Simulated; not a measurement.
# NP, a composed functional: a self-consistent calculation at fixed positions

Program: an electronic-structure code (development build), plane waves with its own PAW datasets. The cell is a known structure type with other elements put in, at an estimated volume, with no exact symmetry. It was generated, and needn't be a real material.

## Input

Lengths are in Å, energies in eV and positions fractional. Keys for the starting density, mixing and convergence are left out.

```yaml
crystal:
  lattice:
    - [0.01299019, 2.26025569, 2.21861442]
    - [2.21356801, 0.0499038, 2.18170082]
    - [2.17492113, 2.1846952, 0.08855068]
  atoms:
    - { symbol: "N", position: [0.973127, 0.89169, 0.04466] }
    - { symbol: P, position: [0.503708, 0.467399, 0.541576] }
kpoints:
  mp_grid: { grid: [7, 7, 7], shift: [0.5, 0.0, 0.0] }
magnetization:
  spin_polarized: false
scf:
  occupations: { method: fermi_dirac, width: 0.0753 }
  lower_state_search: "off"
hamiltonian:
  pseudopotentials: { kind: paw }
  xc: { exchange: r2scan, correlation: pbe }
basis:
  ecutwfc: 500
```

## Result

- Free energy: -1141.7253 eV per cell, -570.8626 eV per atom (its zero depends on the PAW datasets)
- Energy extrapolated to zero smearing: -1141.7234 eV per cell
- Valence electrons: 10
- k-points at the start of the run: 172
- Spin: not polarised

Electrons near each atom are the smooth valence density's integral over a sphere (radii in Å: N 1.02, P 1.39). The spheres may overlap, only waves up to 11 Å⁻¹ are summed, and the values aren't ionic charges.

| Atom | Electrons |
|---|---|
| N 1 | 4.85 |
| P 2 | 4.73 |

Long-wave Fourier components of the smooth valence density, as its integral over the cell times exp(-iG·r), in electrons:

| h k l | d, Å | Re | Im |
|---|---|---|---|
| 1 1 1 | 2.576 | 1.38 | 1.54 |
| 1 0 0 | 2.554 | 1.77 | 0.48 |
| 0 1 0 | 2.498 | 1.23 | 1.50 |
| 0 0 1 | 2.439 | 1.73 | -0.53 |
| 1 0 1 | 2.195 | 2.96 | -0.40 |
| 0 1 1 | 2.187 | 2.79 | 0.98 |
| 1 1 0 | 2.153 | 2.04 | 1.96 |
| 2 1 1 | 1.583 | 0.74 | 0.84 |
| 1 -1 0 | 1.559 | 0.87 | -0.54 |
| 1 2 1 | 1.553 | 0.17 | 1.05 |
| 1 1 2 | 1.539 | 0.89 | 0.38 |
| 1 0 -1 | 1.516 | 0.77 | 0.41 |
| 0 1 -1 | 1.494 | 0.39 | 0.73 |
| 2 0 1 | 1.344 | 0.86 | -0.05 |

This state isn't known to be the ground state.
